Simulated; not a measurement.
# TmP6, r2SCAN: a self-consistent calculation at fixed positions

Program: an electronic-structure code (development build), plane waves with its own PAW datasets. The cell is a known structure type with other elements put in, at an estimated volume. It was generated, and needn't be a real material.

## Input

Lengths are in Å, energies in eV and positions fractional. Keys for the starting density, mixing and convergence are left out.

```yaml
crystal:
  lattice:
    - [5.258584, 0.0, 0.0]
    - [0.0, 5.258584, 0.0]
    - [0.0, 0.0, 5.258584]
  atoms:
    - { symbol: Tm, position: [0.0, 0.0, 0.0] }
    - { symbol: P, position: [0.207, 0.5, 0.5] }
    - { symbol: P, position: [0.5, 0.207, 0.5] }
    - { symbol: P, position: [0.793, 0.5, 0.5] }
    - { symbol: P, position: [0.5, 0.793, 0.5] }
    - { symbol: P, position: [0.5, 0.5, 0.207] }
    - { symbol: P, position: [0.5, 0.5, 0.793] }
kpoints:
  mp_grid: { grid: [4, 4, 4], shift: [0.5, 0.5, 0.5] }
magnetization:
  spin_polarized: false
scf:
  occupations: { method: fermi_dirac }
  lower_state_search: standard
hamiltonian:
  pseudopotentials: { kind: paw }
  xc: r2scan
basis:
  ecutwfc: 500
```

## Result

- Free energy: -17468.1442 eV per cell, -2495.4492 eV per atom (its zero depends on the PAW datasets)
- Energy extrapolated to zero smearing: -17467.8526 eV per cell
- Valence electrons: 53
- k-points at the start of the run: 32 (the crystal's symmetry wasn't imposed)
- Spin: not polarised

Electrons near each atom are the smooth valence density's integral over a sphere (radii in Å: Tm 1.40, P 1.39). The spheres may overlap, only waves up to 11 Å⁻¹ are summed, and the values aren't ionic charges.

| Atom | Electrons |
|---|---|
| Tm 1 | 20.66 |
| P 2 | 5.47 |
| P 3 | 5.47 |
| P 4 | 5.47 |
| P 5 | 5.47 |
| P 6 | 5.47 |
| P 7 | 5.47 |

Long-wave Fourier components of the smooth valence density, as its integral over the cell times exp(-iG·r), in electrons:

| h k l | d, Å | Re | Im |
|---|---|---|---|
| 0 0 1 | 5.259 | 7.29 | 0.00 |
| 0 1 0 | 5.259 | 7.29 | 0.00 |
| 1 0 0 | 5.259 | 7.29 | 0.00 |
| 0 1 1 | 3.718 | 19.8 | 0.00 |
| 0 1 -1 | 3.718 | 19.8 | 0.00 |
| 1 0 1 | 3.718 | 19.8 | 0.00 |
| 1 0 -1 | 3.718 | 19.8 | 0.00 |
| 1 1 0 | 3.718 | 19.8 | 0.00 |
| 1 -1 0 | 3.718 | 19.8 | 0.00 |
| 1 1 1 | 3.036 | 18.7 | 0.00 |
| 1 1 -1 | 3.036 | 18.7 | 0.00 |
| 1 -1 1 | 3.036 | 18.7 | 0.00 |
| 1 -1 -1 | 3.036 | 18.7 | 0.00 |
| 0 0 2 | 2.629 | 17.5 | 0.00 |

This state isn't known to be the ground state.
